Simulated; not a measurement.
# OsScSr2O6, PBE: a self-consistent calculation at fixed positions

Program: an electronic-structure code (development build), plane waves with its own PAW datasets. The cell is a known structure type with other elements put in, at an estimated volume. It was generated, and needn't be a real material.

## Input

Lengths are in Å, energies in eV and positions fractional. Keys for the starting density, mixing and convergence are left out.

```yaml
crystal:
  lattice:
    - [0.0, 4.0384525, 4.0384525]
    - [4.0384525, 0.0, 4.0384525]
    - [4.0384525, 4.0384525, 0.0]
  atoms:
    - { symbol: Os, position: [0.0, 0.0, 0.0], spin: 2.0 }
    - { symbol: Sc, position: [0.5, 0.5, 0.5] }
    - { symbol: Sr, position: [0.25, 0.25, 0.25] }
    - { symbol: Sr, position: [0.75, 0.75, 0.75] }
    - { symbol: O, position: [0.762476778, 0.237523222, 0.237523222] }
    - { symbol: O, position: [0.237523222, 0.762476778, 0.762476778] }
    - { symbol: O, position: [0.237523222, 0.762476778, 0.237523222] }
    - { symbol: O, position: [0.762476778, 0.237523222, 0.762476778] }
    - { symbol: O, position: [0.237523222, 0.237523222, 0.762476778] }
    - { symbol: O, position: [0.762476778, 0.762476778, 0.237523222] }
kpoints:
  mp_grid: { grid: [4, 4, 4], shift: [0.0, 0.0, 0.0] }
magnetization:
  spin_polarized: true
scf:
  occupations: { method: fermi_dirac, width: 0.0194 }
hamiltonian:
  pseudopotentials: { kind: paw }
  xc: pbe
basis:
  ecutwfc: 420
```

## Result

- Free energy: -24023.2358 eV per cell, -2402.3236 eV per atom (its zero depends on the PAW datasets)
- Energy extrapolated to zero smearing: -24023.2356 eV per cell
- Valence electrons: 83
- k-points at the start of the run: 8
- Spin: collinear
- Total spin moment of the cell: about 2.6 μB

Electrons near each atom are the smooth valence density's integral over a sphere (radii in Å: Os 1.40, Sc 1.40, Sr 1.40, O 0.95). The spheres may overlap, only waves up to 11 Å⁻¹ are summed, and the values aren't ionic charges. The spin moments are the program's own, from other spheres that don't overlap.

| Atom | Electrons | Spin moment, μB |
|---|---|---|
| Os 1 | 15.93 | 1.09 |
| Sc 2 | 10.01 | 0.02 |
| Sr 3 | 8.00 | 0.01 |
| Sr 4 | 8.00 | 0.01 |
| O 5 | 5.74 | 0.10 |
| O 6 | 5.74 | 0.10 |
| O 7 | 5.74 | 0.10 |
| O 8 | 5.74 | 0.10 |
| O 9 | 5.74 | 0.10 |
| O 10 | 5.74 | 0.10 |

Long-wave Fourier components of the smooth valence density, as the integral over the cell of the density times exp(-iG·r), in electrons:

| h k l | d, Å | Re | Im |
|---|---|---|---|
| 0 0 1 | 4.663 | 6.33 | 0.00 |
| 0 1 0 | 4.663 | 6.33 | 0.00 |
| 1 0 0 | 4.663 | 6.33 | 0.00 |
| 1 1 1 | 4.663 | 6.33 | 0.00 |
| 0 1 1 | 4.038 | 17.1 | 0.00 |
| 1 0 1 | 4.038 | 17.1 | 0.00 |
| 1 1 0 | 4.038 | 17.1 | 0.00 |
| 0 1 -1 | 2.856 | 14.6 | 0.00 |
| 1 0 -1 | 2.856 | 14.6 | 0.00 |
| 1 1 2 | 2.856 | 14.6 | 0.00 |
| 1 2 1 | 2.856 | 14.6 | 0.00 |
| 1 -1 0 | 2.856 | 14.6 | 0.00 |
| 2 1 1 | 2.856 | 14.6 | 0.00 |
| 0 1 2 | 2.435 | 1.23 | 0.00 |

This state isn't known to be the ground state.
